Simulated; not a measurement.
# Fe2Cs2Se4, PBEsol: a self-consistent calculation at fixed positions

Program: an electronic-structure code (development build), plane waves with its own PAW datasets. The cell is a known structure type with other elements put in, then strained and with its atoms displaced. It was generated, and needn't be a real material.

## Input

Lengths are in Å, energies in eV and positions fractional. Keys for the starting density, mixing and convergence are left out.

```yaml
crystal:
  lattice:
    - [3.827055, 6.100343, -0.043421]
    - [3.747016, -6.050179, -0.009073]
    - [2.30866, 0.030113, -5.323296]
  atoms:
    - { symbol: Fe, position: [0.008302, 0.996835, 0.722522], spin: 4.0 }
    - { symbol: Fe, position: [0.995217, 0.020014, 0.25307], spin: -4.0 }
    - { symbol: Cs, position: [0.354777, 0.619517, 0.732178], spin: 0.0 }
    - { symbol: Cs, position: [0.631825, 0.337395, 0.275574], spin: 0.0 }
    - { symbol: Se, position: [0.282445, 0.035678, 0.92715], spin: 0.0 }
    - { symbol: Se, position: [0.943145, 0.704676, 0.608886], spin: 0.0 }
    - { symbol: Se, position: [0.693207, 0.92032, 0.097199], spin: 0.0 }
    - { symbol: Se, position: [0.100457, 0.312921, 0.384924], spin: 0.0 }
kpoints:
  mp_grid: { grid: [3, 3, 4], shift: [0.0, 0.0, 0.5] }
magnetization:
  spin_polarized: true
scf:
  occupations: { method: fermi_dirac }
hamiltonian:
  pseudopotentials: { kind: paw }
  xc: pbesol
basis:
  ecutwfc: 420
```

## Result

- Free energy: -41771.3503 eV per cell, -5221.4188 eV per atom (its zero depends on the PAW datasets)
- Energy extrapolated to zero smearing: -41771.3314 eV per cell
- Valence electrons: 114
- k-points at the start of the run: 18
- Spin: collinear
- Total spin moment of the cell: about 0.0 μB

Electrons near each atom are the smooth valence density's integral over a sphere (radii in Å: Fe 1.40, Cs 1.40, Se 1.40). The spheres may overlap, only waves up to 11 Å⁻¹ are summed, and the values aren't ionic charges. The spin moments are the program's own, from other spheres that don't overlap.

| Atom | Electrons | Spin moment, μB |
|---|---|---|
| Fe 1 | 15.66 | 2.85 |
| Fe 2 | 15.59 | -2.90 |
| Cs 3 | 6.69 | 0.00 |
| Cs 4 | 6.69 | 0.00 |
| Se 5 | 15.00 | -0.01 |
| Se 6 | 15.10 | 0.05 |
| Se 7 | 14.99 | -0.02 |
| Se 8 | 15.14 | -0.01 |

Long-wave Fourier components of the smooth valence density, as its integral over the cell times exp(-iG·r), in electrons:

| h k l | d, Å | Re | Im |
|---|---|---|---|
| 1 -1 0 | 6.075 | 33.1 | 0.93 |
| 1 0 0 | 6.044 | 37.6 | -4.74 |
| 0 1 0 | 5.993 | 37.7 | 1.60 |
| 0 0 1 | 5.307 | -1.62 | -2.43 |
| 1 0 1 | 4.955 | -11.6 | 3.23 |
| 0 1 1 | 4.907 | 4.86 | 1.04 |
| 1 -1 1 | 4.008 | 19.5 | -1.75 |
| 1 -1 -1 | 3.986 | -26.3 | 1.32 |
| 1 1 1 | 3.654 | -3.69 | -1.06 |
| 2 -1 0 | 3.511 | 21.6 | -3.09 |
| 1 -2 0 | 3.481 | 17.1 | -0.70 |
| 1 1 0 | 3.464 | 0.81 | 0.14 |
| 1 0 -1 | 3.429 | -33.9 | -1.29 |
| 0 1 -1 | 3.427 | 40.5 | 2.72 |

This state isn't known to be the ground state.
